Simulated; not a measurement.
# Au12Ga12Mg12, r2SCAN: a self-consistent calculation at fixed positions

Program: an electronic-structure code (development build), plane waves with its own PAW datasets. The cell is a slab in vacuum. It was generated, and needn't be a real material.

## Input

Lengths are in Å, energies in eV and positions fractional. Keys for the starting density, mixing and convergence are left out.

```yaml
crystal:
  lattice:
    - [8.127666, 0.0, 0.0]
    - [3.627448, 6.394523, 0.0]
    - [0.0, 0.0, 27.94613207]
  atoms:
    - { symbol: Au, position: [0.206445, 0.885243, 0.38600035] }
    - { symbol: Au, position: [0.409566, 0.758728, 0.48969205] }
    - { symbol: Au, position: [0.619303, 0.642533, 0.59062853] }
    - { symbol: Au, position: [0.81655, 0.532178, 0.69333279] }
    - { symbol: Au, position: [0.346567, 0.318877, 0.30415658] }
    - { symbol: Au, position: [0.557676, 0.217833, 0.40286873] }
    - { symbol: Au, position: [0.777891, 0.07631, 0.50458695] }
    - { symbol: Au, position: [0.982156, 0.966049, 0.60899021] }
    - { symbol: Au, position: [0.81761, 0.583272, 0.37127987] }
    - { symbol: Au, position: [0.039057, 0.444498, 0.47127686] }
    - { symbol: Au, position: [0.254995, 0.331981, 0.57401239] }
    - { symbol: Au, position: [0.470794, 0.221858, 0.67125416] }
    - { symbol: Ga, position: [0.09405, 0.225276, 0.33416874] }
    - { symbol: Ga, position: [0.284153, 0.121698, 0.4368466] }
    - { symbol: Ga, position: [0.522764, 0.984795, 0.53847658] }
    - { symbol: Ga, position: [0.722153, 0.8802, 0.64252128] }
    - { symbol: Ga, position: [0.315585, 0.708511, 0.30434698] }
    - { symbol: Ga, position: [0.5293, 0.578108, 0.40896983] }
    - { symbol: Ga, position: [0.721543, 0.466395, 0.51086108] }
    - { symbol: Ga, position: [0.943335, 0.345341, 0.61413446] }
    - { symbol: Ga, position: [0.862004, 0.924538, 0.36759766] }
    - { symbol: Ga, position: [0.074818, 0.801079, 0.46896497] }
    - { symbol: Ga, position: [0.310071, 0.667476, 0.56886259] }
    - { symbol: Ga, position: [0.505883, 0.570814, 0.66913267] }
    - { symbol: Mg, position: [0.192806, 0.509561, 0.39104245] }
    - { symbol: Mg, position: [0.406503, 0.390705, 0.48849962] }
    - { symbol: Mg, position: [0.621303, 0.263812, 0.58968695] }
    - { symbol: Mg, position: [0.835779, 0.147624, 0.69584342] }
    - { symbol: Mg, position: [0.678753, 0.350145, 0.32088459] }
    - { symbol: Mg, position: [0.882603, 0.231028, 0.42843986] }
    - { symbol: Mg, position: [0.094678, 0.113793, 0.52774683] }
    - { symbol: Mg, position: [0.315095, 0.980183, 0.63066512] }
    - { symbol: Mg, position: [0.502008, 0.929699, 0.34905183] }
    - { symbol: Mg, position: [0.712671, 0.811513, 0.45012311] }
    - { symbol: Mg, position: [0.924322, 0.692418, 0.5511527] }
    - { symbol: Mg, position: [0.144086, 0.572541, 0.65788662] }
kpoints:
  mp_grid: { grid: [3, 3, 1], shift: [0.0, 0.5, 0.0] }
magnetization:
  spin_polarized: false
scf:
  occupations: { method: fermi_dirac }
  lower_state_search: "off"
hamiltonian:
  pseudopotentials: { kind: paw }
  xc: r2scan
efield:
  axis: 3
  dipole_correction: true
  amplitude: -0.268
basis:
  ecutwfc: 500
```

## Result

- Free energy: -226569.7553 eV per cell, -6293.6043 eV per atom (its zero depends on the PAW datasets)
- Energy extrapolated to zero smearing: -226569.5791 eV per cell
- Valence electrons: 504
- k-points at the start of the run: 5
- Spin: not polarised

Electrons near each atom are the smooth valence density's integral over a sphere (radii in Å: Au 1.40, Ga 1.40, Mg 1.40). The spheres may overlap, only waves up to 11 Å⁻¹ are summed, and the values aren't ionic charges.

| Atom | Electrons |
|---|---|
| Au 1 | 18.16 |
| Au 2 | 18.21 |
| Au 3 | 18.25 |
| Au 4 | 17.93 |
| Au 5 | 17.84 |
| Au 6 | 18.10 |
| Au 7 | 18.14 |
| Au 8 | 18.05 |
| Au 9 | 18.03 |
| Au 10 | 18.11 |
| Au 11 | 18.03 |
| Au 12 | 17.96 |
| Ga 13 | 11.94 |
| Ga 14 | 12.24 |
| Ga 15 | 12.16 |
| Ga 16 | 12.14 |
| Ga 17 | 11.80 |
| Ga 18 | 12.32 |
| Ga 19 | 12.30 |
| Ga 20 | 12.17 |
| Ga 21 | 12.03 |
| Ga 22 | 12.21 |
| Ga 23 | 12.22 |
| Ga 24 | 12.08 |
| Mg 25 | 9.06 |
| Mg 26 | 9.09 |
| Mg 27 | 9.13 |
| Mg 28 | 8.82 |
| Mg 29 | 8.82 |
| Mg 30 | 9.08 |
| Mg 31 | 9.04 |
| Mg 32 | 8.93 |
| Mg 33 | 8.98 |
| Mg 34 | 9.10 |
| Mg 35 | 9.05 |
| Mg 36 | 8.90 |

Long-wave Fourier components of the smooth valence density, as its integral over the cell times exp(-iG·r), in electrons:

| h k l | d, Å | Re | Im |
|---|---|---|---|
| 0 0 1 | 27.946 | -374 | 1.89 |
| 0 0 2 | 13.973 | 105 | -1.22 |
| 0 0 3 | 9.315 | 77.1 | -2.25 |
| 1 0 0 | 7.069 | -24.1 | 6.30 |
| 0 0 4 | 6.987 | -76.9 | 5.22 |
| 1 0 1 | 6.854 | -25.2 | -0.62 |
| 1 0 -1 | 6.854 | 49.7 | -7.84 |
| 1 1 0 | 6.647 | 5.76 | -4.90 |
| 1 1 1 | 6.466 | -2.17 | 1.96 |
| 1 1 -1 | 6.466 | -7.30 | 9.81 |
| 0 1 0 | 6.394 | -24.6 | -12.0 |
| 1 0 2 | 6.308 | 33.2 | 1.35 |
| 1 0 -2 | 6.308 | -15.8 | -3.52 |
| 0 1 1 | 6.233 | 6.43 | -6.02 |

This state isn't known to be the ground state.
